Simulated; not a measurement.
# Al2Si2Na2, HSE06: a self-consistent calculation at fixed positions

Program: an electronic-structure code (development build), plane waves with its own PAW datasets. The cell matches entry 7221265 of the Crystallography Open Database, at 1.029 times its volume per atom.

## Input

Lengths are in Å, energies in eV and positions fractional. Keys for the starting density, mixing and convergence are left out.

```yaml
crystal:
  lattice:
    - [4.174431, 0.0, 0.0]
    - [0.0, 4.174431, 0.0]
    - [0.0, 0.0, 7.449366]
  atoms:
    - { symbol: Al, position: [0.75, 0.25, 0.0] }
    - { symbol: Al, position: [0.25, 0.75, 0.0] }
    - { symbol: Si, position: [0.25, 0.25, 0.223] }
    - { symbol: Si, position: [0.75, 0.75, 0.777] }
    - { symbol: Na, position: [0.25, 0.25, 0.622] }
    - { symbol: Na, position: [0.75, 0.75, 0.378] }
kpoints:
  mp_grid: { grid: [3, 3, 2], shift: [0, 0, 0] }
magnetization:
  spin_polarized: false
scf:
  occupations: { method: fermi_dirac }
hamiltonian:
  pseudopotentials: { kind: paw }
  xc: hse06
basis:
  ecutwfc: 420
```

## Result

The hybrid ran on the mesh above. Its free energy and density were then corrected to a 4×4×3 mesh, by adding the change that a PBE run showed between the two meshes.

- Free energy: -5321.6685 eV per cell, -886.9448 eV per atom (its zero depends on the PAW datasets)
- Valence electrons: 32
- k-points at the start of the run: 6
- Spin: not polarised

Electrons near each atom are the smooth valence density's integral over a sphere (radii in Å: Al 1.40, Si 1.40, Na 1.40). The spheres may overlap, only waves up to 11 Å⁻¹ are summed, and the values aren't ionic charges.

| Atom | Electrons |
|---|---|
| Al 1 | 2.01 |
| Al 2 | 2.01 |
| Si 3 | 3.23 |
| Si 4 | 3.23 |
| Na 5 | 8.26 |
| Na 6 | 8.26 |

Long-wave Fourier components of the smooth valence density, as its integral over the cell times exp(-iG·r), in electrons:

| h k l | d, Å | Re | Im |
|---|---|---|---|
| 0 0 1 | 7.449 | -6.30 | 0.00 |
| 0 0 2 | 3.725 | -0.98 | 0.00 |
| 0 1 1 | 3.642 | 6.40 | 0.00 |
| 0 1 -1 | 3.642 | -6.40 | 0.00 |
| 1 0 1 | 3.642 | 6.40 | 0.00 |
| 1 0 -1 | 3.642 | -6.40 | 0.00 |
| 1 1 0 | 2.952 | -14.4 | 0.00 |
| 1 -1 0 | 2.952 | 14.4 | 0.00 |
| 0 1 2 | 2.779 | -13.5 | 0.00 |
| 0 1 -2 | 2.779 | 13.5 | 0.00 |
| 1 0 2 | 2.779 | -13.5 | 0.00 |
| 1 0 -2 | 2.779 | 13.5 | 0.00 |
| 1 1 1 | 2.744 | 9.57 | 0.00 |
| 1 1 -1 | 2.744 | 9.57 | 0.00 |

This state isn't known to be the ground state.
